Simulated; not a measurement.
# Co2F2S2, r2SCAN0: a self-consistent calculation at fixed positions

Program: an electronic-structure code (development build), plane waves with its own PAW datasets. The cell is a known structure type with other elements put in, at an estimated volume. It was generated, and needn't be a real material.

## Input

Lengths are in Å, energies in eV and positions fractional. Keys for the starting density, mixing and convergence are left out.

```yaml
crystal:
  lattice:
    - [4.379493, 0.0, 0.0]
    - [0.0, 5.259346, 0.0]
    - [0.0, 0.0, 3.242605]
  atoms:
    - { symbol: Co, position: [0.2806, 0.0, 0.0] }
    - { symbol: Co, position: [0.7194, 0.5, 0.5] }
    - { symbol: F, position: [0.0412, 0.374, 0.0] }
    - { symbol: F, position: [0.9588, 0.874, 0.5] }
    - { symbol: S, position: [0.454, 0.6337, 0.0] }
    - { symbol: S, position: [0.546, 0.1337, 0.5] }
kpoints:
  mp_grid: { grid: [3, 2, 4], shift: [0, 0, 0] }
magnetization:
  spin_polarized: false
scf:
  occupations: { method: fermi_dirac }
hamiltonian:
  pseudopotentials: { kind: paw }
  xc: r2scan0
basis:
  ecutwfc: 500
```

## Result

The hybrid ran on the mesh above. Its free energy and density were then corrected to a 4×4×6 mesh, by adding the change that an r2SCAN run showed between the two meshes.

- Free energy: -13685.2985 eV per cell, -2280.8831 eV per atom (its zero depends on the PAW datasets)
- Valence electrons: 60
- k-points at the start of the run: 12
- Spin: not polarised

Electrons near each atom are the smooth valence density's integral over a sphere (radii in Å: Co 1.39, F 0.96, S 1.32). The spheres may overlap, only waves up to 11 Å⁻¹ are summed, and the values aren't ionic charges.

| Atom | Electrons |
|---|---|
| Co 1 | 17.08 |
| Co 2 | 17.08 |
| F 3 | 6.72 |
| F 4 | 6.72 |
| S 5 | 5.74 |
| S 6 | 5.74 |

Long-wave Fourier components of the smooth valence density, as its integral over the cell times exp(-iG·r), in electrons:

| h k l | d, Å | Re | Im |
|---|---|---|---|
| 1 0 0 | 4.380 | -1.30 | 0.00 |
| 1 1 0 | 3.365 | -0.80 | -22.5 |
| 1 -1 0 | 3.365 | 0.80 | -22.5 |
| 0 1 1 | 2.760 | 13.6 | -3.97 |
| 0 1 -1 | 2.760 | 13.6 | -3.97 |
| 0 2 0 | 2.630 | 22.7 | 6.07 |
| 1 0 1 | 2.606 | 0.00 | -26.4 |
| 1 0 -1 | 2.606 | 0.00 | -26.4 |
| 1 1 1 | 2.335 | -8.79 | -8.54 |
| 1 1 -1 | 2.335 | -8.79 | -8.54 |
| 1 -1 1 | 2.335 | -8.79 | 8.54 |
| 1 -1 -1 | 2.335 | -8.79 | 8.54 |
| 1 2 0 | 2.255 | -4.11 | 11.2 |
| 1 -2 0 | 2.255 | -4.11 | -11.2 |

This state isn't known to be the ground state.
